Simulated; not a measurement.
# Cu4K4O4, a composed functional: a self-consistent calculation at fixed positions

Program: an electronic-structure code (development build), plane waves with its own PAW datasets. The cell is a known structure type with other elements put in, at an estimated volume. It was generated, and needn't be a real material.

## Input

Lengths are in Å, energies in eV and positions fractional. Keys for the starting density, mixing and convergence are left out.

```yaml
crystal:
  lattice:
    - [0.0, 0.0, 5.58298701]
    - [4.5825253, -4.5825253, 2.79149351]
    - [4.5825253, 4.5825253, -2.79149351]
  atoms:
    - { symbol: Cu, position: [0.1354, 0.0, 0.2708] }
    - { symbol: Cu, position: [0.1354, 0.7292, 0.0] }
    - { symbol: Cu, position: [0.8646, 0.0, 0.7292] }
    - { symbol: Cu, position: [0.8646, 0.2708, 0.0] }
    - { symbol: K, position: [0.1923, 0.3077, 0.6923] }
    - { symbol: K, position: [0.5, 0.3077, 0.3077] }
    - { symbol: K, position: [0.8077, 0.6923, 0.3077] }
    - { symbol: K, position: [0.5, 0.6923, 0.6923] }
    - { symbol: O, position: [0.0, 0.2697, 0.2697] }
    - { symbol: O, position: [0.2697, 0.7303, 0.2697] }
    - { symbol: O, position: [0.0, 0.7303, 0.7303] }
    - { symbol: O, position: [0.7303, 0.2697, 0.7303] }
kpoints:
  mp_grid: { grid: [4, 3, 3], shift: [0.0, 0.0, 0.0] }
magnetization:
  spin_polarized: false
scf:
  occupations: { method: fermi_dirac }
  lower_state_search: "off"
hamiltonian:
  pseudopotentials: { kind: paw }
  xc:
    exchange: { pbe: { weight: 1.0, kappa: 0.882, mu: 0.2436 } }
    correlation: pbe
basis:
  ecutwfc: 420
```

## Result

- Free energy: -35002.3838 eV per cell, -2916.8653 eV per atom (its zero depends on the PAW datasets)
- Energy extrapolated to zero smearing: -35002.3832 eV per cell
- Valence electrons: 136
- k-points at the start of the run: 14
- Spin: not polarised

Electrons near each atom are the smooth valence density's integral over a sphere (radii in Å: Cu 1.40, K 1.40, O 0.95). The spheres may overlap, only waves up to 11 Å⁻¹ are summed, and the values aren't ionic charges.

| Atom | Electrons |
|---|---|
| Cu 1 | 19.65 |
| Cu 2 | 19.65 |
| Cu 3 | 19.65 |
| Cu 4 | 19.65 |
| K 5 | 7.84 |
| K 6 | 7.84 |
| K 7 | 7.84 |
| K 8 | 7.84 |
| O 9 | 5.76 |
| O 10 | 5.76 |
| O 11 | 5.76 |
| O 12 | 5.76 |

Long-wave Fourier components of the smooth valence density, as the integral over the cell of the density times exp(-iG·r), in electrons:

| h k l | d, Å | Re | Im |
|---|---|---|---|
| 0 0 1 | 6.481 | 17.1 | 0.00 |
| 0 1 0 | 6.481 | 17.1 | 0.00 |
| 1 1 -1 | 4.768 | 45.4 | 0.00 |
| 1 0 0 | 4.768 | 45.4 | 0.00 |
| 1 0 -1 | 4.768 | 45.4 | 0.00 |
| 1 1 0 | 4.768 | 45.4 | 0.00 |
| 0 1 -1 | 4.582 | -5.11 | 0.00 |
| 0 1 1 | 4.582 | -5.11 | 0.00 |
| 1 0 1 | 3.304 | -3.52 | 0.00 |
| 1 0 -2 | 3.304 | -3.52 | 0.00 |
| 1 1 -2 | 3.304 | -3.52 | 0.00 |
| 1 2 -1 | 3.304 | -3.52 | 0.00 |
| 1 -1 0 | 3.304 | -3.52 | 0.00 |
| 1 1 1 | 3.304 | -3.52 | 0.00 |

This state isn't known to be the ground state.
